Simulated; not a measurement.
# Ru3B2Ce, PBE: a self-consistent calculation at fixed positions

Program: an electronic-structure code (development build), plane waves with its own PAW datasets. The cell matches entry 1510974 of the Crystallography Open Database, at 1.012 times its volume per atom.

## Input

Lengths are in Å, energies in eV and positions fractional. Keys for the starting density, mixing and convergence are left out.

```yaml
crystal:
  lattice:
    - [5.54882642, 0.0, 0.0]
    - [-2.77441321, 4.80542222, 0.0]
    - [0.0, 0.0, 3.00281162]
  atoms:
    - { symbol: Ru, position: [0.5, 0.0, 0.5] }
    - { symbol: Ru, position: [0.5, 0.5, 0.5] }
    - { symbol: Ru, position: [0.0, 0.5, 0.5] }
    - { symbol: B, position: [0.3333, 0.6667, 0.0] }
    - { symbol: B, position: [0.6666, 0.3333, 0.0] }
    - { symbol: Ce, position: [0.0, 0.0, 0.0] }
kpoints:
  mp_grid: { grid: [4, 4, 6], shift: [0.0, 0.0, 0.5] }
magnetization:
  spin_polarized: true
scf:
  occupations: { method: cold, width: 0.0995 }
hamiltonian:
  pseudopotentials: { kind: paw }
  xc: pbe
basis:
  ecutwfc: 420
```

## Result

- Free energy: -24526.4223 eV per cell, -4087.7371 eV per atom (its zero depends on the PAW datasets)
- Energy extrapolated to zero smearing: -24526.4241 eV per cell
- Valence electrons: 66
- k-points at the start of the run: 21
- Spin: collinear, with every site's spin moment under 0.01 μB

Electrons near each atom are the smooth valence density's integral over a sphere (radii in Å: Ru 1.40, B 1.15, Ce 1.40). The spheres may overlap, only waves up to 11 Å⁻¹ are summed, and the values aren't ionic charges.

| Atom | Electrons |
|---|---|
| Ru 1 | 15.50 |
| Ru 2 | 15.50 |
| Ru 3 | 15.50 |
| B 4 | 3.16 |
| B 5 | 3.16 |
| Ce 6 | 9.48 |

Long-wave Fourier components of the smooth valence density, as its integral over the cell times exp(-iG·r), in electrons:

| h k l | d, Å | Re | Im |
|---|---|---|---|
| 1 0 0 | 4.805 | -7.20 | 0.00 |
| 1 -1 0 | 4.805 | -7.20 | 0.00 |
| 0 1 0 | 4.805 | -7.20 | 0.00 |
| 0 0 1 | 3.003 | -21.6 | 0.00 |
| 2 -1 0 | 2.774 | -2.79 | 0.00 |
| 1 1 0 | 2.774 | -2.79 | 0.00 |
| 1 -2 0 | 2.774 | -2.79 | 0.00 |
| 1 0 1 | 2.546 | 10.4 | 0.00 |
| 1 0 -1 | 2.546 | 10.4 | 0.00 |
| 1 -1 1 | 2.546 | 10.4 | 0.00 |
| 1 -1 -1 | 2.546 | 10.4 | 0.00 |
| 0 1 1 | 2.546 | 10.4 | 0.00 |
| 0 1 -1 | 2.546 | 10.4 | 0.00 |
| 2 0 0 | 2.403 | 24.5 | 0.00 |

This state isn't known to be the ground state. An open f shell has many self-consistent states, and a run often ends in a higher one.
